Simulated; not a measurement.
# C3Al6N2, r2SCAN: a self-consistent calculation at fixed positions

Program: an electronic-structure code (development build), plane waves with its own PAW datasets. The cell is strained, with displaced atoms. It was generated, and needn't be a real material.

## Input

Lengths are in Å, energies in eV and positions fractional. Keys for the starting density, mixing and convergence are left out.

```yaml
crystal:
  lattice:
    - [1.673727, 2.820591, 0.028301]
    - [-1.571608, 2.761632, 0.116999]
    - [-0.398429, -1.516107, 13.616626]
  atoms:
    - { symbol: C, position: [0.970797, 0.991996, 0.990056] }
    - { symbol: Al, position: [0.789404, 0.779229, 0.404494] }
    - { symbol: Al, position: [0.211385, 0.185175, 0.581021] }
    - { symbol: Al, position: [0.744658, 0.710153, 0.077644] }
    - { symbol: Al, position: [0.275291, 0.305154, 0.923818] }
    - { symbol: C, position: [0.098082, 0.157602, 0.412369] }
    - { symbol: C, position: [0.885757, 0.829703, 0.592188] }
    - { symbol: Al, position: [0.080425, 0.059161, 0.246999] }
    - { symbol: Al, position: [0.856812, 0.972288, 0.749236] }
    - { symbol: "N", position: [0.766318, 0.768053, 0.23886] }
    - { symbol: "N", position: [0.309989, 0.235008, 0.786079] }
kpoints:
  mp_grid: { grid: [6, 6, 2], shift: [0.0, 0.0, 0.5] }
magnetization:
  spin_polarized: false
scf:
  occupations: { method: fermi_dirac }
  lower_state_search: "off"
hamiltonian:
  pseudopotentials: { kind: paw }
  xc: r2scan
basis:
  ecutwfc: 500
```

## Result

- Free energy: -4768.6688 eV per cell, -433.5153 eV per atom (its zero depends on the PAW datasets)
- Energy extrapolated to zero smearing: -4768.6198 eV per cell
- Valence electrons: 40
- k-points at the start of the run: 36
- Spin: not polarised

Electrons near each atom are the smooth valence density's integral over a sphere (radii in Å: C 1.06, Al 1.40, N 1.02). The spheres may overlap, only waves up to 11 Å⁻¹ are summed, and the values aren't ionic charges.

| Atom | Electrons |
|---|---|
| C 1 | 3.98 |
| Al 2 | 3.38 |
| Al 3 | 3.26 |
| Al 4 | 2.41 |
| Al 5 | 2.90 |
| C 6 | 4.14 |
| C 7 | 4.10 |
| Al 8 | 3.39 |
| Al 9 | 3.15 |
| N 10 | 5.13 |
| N 11 | 5.16 |

Long-wave Fourier components of the smooth valence density, as the integral over the cell of the density times exp(-iG·r), in electrons:

| h k l | d, Å | Re | Im |
|---|---|---|---|
| 0 0 1 | 13.636 | -1.15 | 0.00 |
| 0 0 2 | 6.818 | -1.85 | 1.83 |
| 0 0 3 | 4.545 | 1.15 | 1.44 |
| 0 0 4 | 3.409 | 4.99 | -1.13 |
| 1 0 0 | 2.838 | 5.89 | 0.88 |
| 1 0 -1 | 2.830 | -6.44 | 1.47 |
| 1 1 0 | 2.781 | -5.63 | 2.30 |
| 1 1 -1 | 2.771 | 4.93 | 1.09 |
| 0 1 0 | 2.763 | 5.99 | 0.04 |
| 1 0 1 | 2.729 | 3.60 | -1.80 |
| 0 0 5 | 2.727 | 11.0 | -1.13 |
| 0 1 1 | 2.711 | 4.70 | -0.41 |
| 1 0 -2 | 2.709 | -0.18 | 0.07 |
| 0 1 -1 | 2.705 | -4.45 | -0.55 |

This state isn't known to be the ground state.
